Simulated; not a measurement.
# Sc4Ge4Au4, PBE: a self-consistent calculation at fixed positions

Program: an electronic-structure code (development build), plane waves with its own PAW datasets. The cell is strained, with displaced atoms. It was generated, and needn't be a real material.

## Input

Lengths are in Å, energies in eV and positions fractional. Keys for the starting density, mixing and convergence are left out.

```yaml
crystal:
  lattice:
    - [6.675267, 3.928815, 0.047264]
    - [-2.066875, 3.654781, 0.029522]
    - [2.318292, 3.854104, 6.883308]
  atoms:
    - { symbol: Sc, position: [0.493813, 0.505361, 0.010222] }
    - { symbol: Sc, position: [0.999041, 0.000641, 0.997423] }
    - { symbol: Sc, position: [0.259007, 0.25297, 0.486767] }
    - { symbol: Sc, position: [0.762427, 0.741733, 0.517318] }
    - { symbol: Ge, position: [0.03428, 0.358141, 0.286982] }
    - { symbol: Ge, position: [0.513769, 0.870781, 0.282063] }
    - { symbol: Ge, position: [0.417488, 0.095012, 0.829767] }
    - { symbol: Ge, position: [0.91262, 0.551318, 0.82868] }
    - { symbol: Au, position: [0.305872, 0.641327, 0.721839] }
    - { symbol: Au, position: [0.839166, 0.166829, 0.688906] }
    - { symbol: Au, position: [0.236198, 0.877149, 0.193876] }
    - { symbol: Au, position: [0.694518, 0.390384, 0.206496] }
kpoints:
  mp_grid: { grid: [3, 5, 3], shift: [0.5, 0.5, 0.5] }
magnetization:
  spin_polarized: false
scf:
  occupations: { method: fermi_dirac }
  lower_state_search: "off"
hamiltonian:
  pseudopotentials: { kind: paw }
  xc: pbe
basis:
  ecutwfc: 420
```

## Result

- Free energy: -78327.5982 eV per cell, -6527.2998 eV per atom (its zero depends on the PAW datasets)
- Energy extrapolated to zero smearing: -78327.5532 eV per cell
- Valence electrons: 176
- k-points at the start of the run: 23
- Spin: not polarised

Electrons near each atom are the smooth valence density's integral over a sphere (radii in Å: Sc 1.40, Ge 1.40, Au 1.40). The spheres may overlap, only waves up to 11 Å⁻¹ are summed, and the values aren't ionic charges.

| Atom | Electrons |
|---|---|
| Sc 1 | 9.73 |
| Sc 2 | 9.56 |
| Sc 3 | 9.51 |
| Sc 4 | 9.49 |
| Ge 5 | 13.14 |
| Ge 6 | 13.29 |
| Ge 7 | 13.19 |
| Ge 8 | 13.23 |
| Au 9 | 17.98 |
| Au 10 | 18.07 |
| Au 11 | 18.24 |
| Au 12 | 18.16 |

Long-wave Fourier components of the smooth valence density, as the integral over the cell of the density times exp(-iG·r), in electrons:

| h k l | d, Å | Re | Im |
|---|---|---|---|
| 0 0 1 | 6.844 | 7.92 | -2.50 |
| 1 0 1 | 6.776 | -5.99 | 4.10 |
| 1 0 0 | 6.705 | -1.41 | -4.19 |
| 0 1 1 | 4.029 | 1.06 | 0.45 |
| 0 1 0 | 3.998 | -3.97 | -3.53 |
| 1 0 2 | 3.952 | 7.96 | 3.41 |
| 1 0 -1 | 3.910 | -1.83 | -9.75 |
| 2 0 1 | 3.872 | -27.6 | -4.84 |
| 1 1 1 | 3.717 | -8.98 | -2.81 |
| 1 -1 0 | 3.664 | -20.4 | -0.10 |
| 0 0 2 | 3.422 | -45.0 | -3.51 |
| 2 0 2 | 3.388 | 1.38 | 27.7 |
| 2 0 0 | 3.353 | -8.15 | 23.9 |
| 1 1 2 | 3.292 | -12.4 | -26.8 |

This state isn't known to be the ground state.
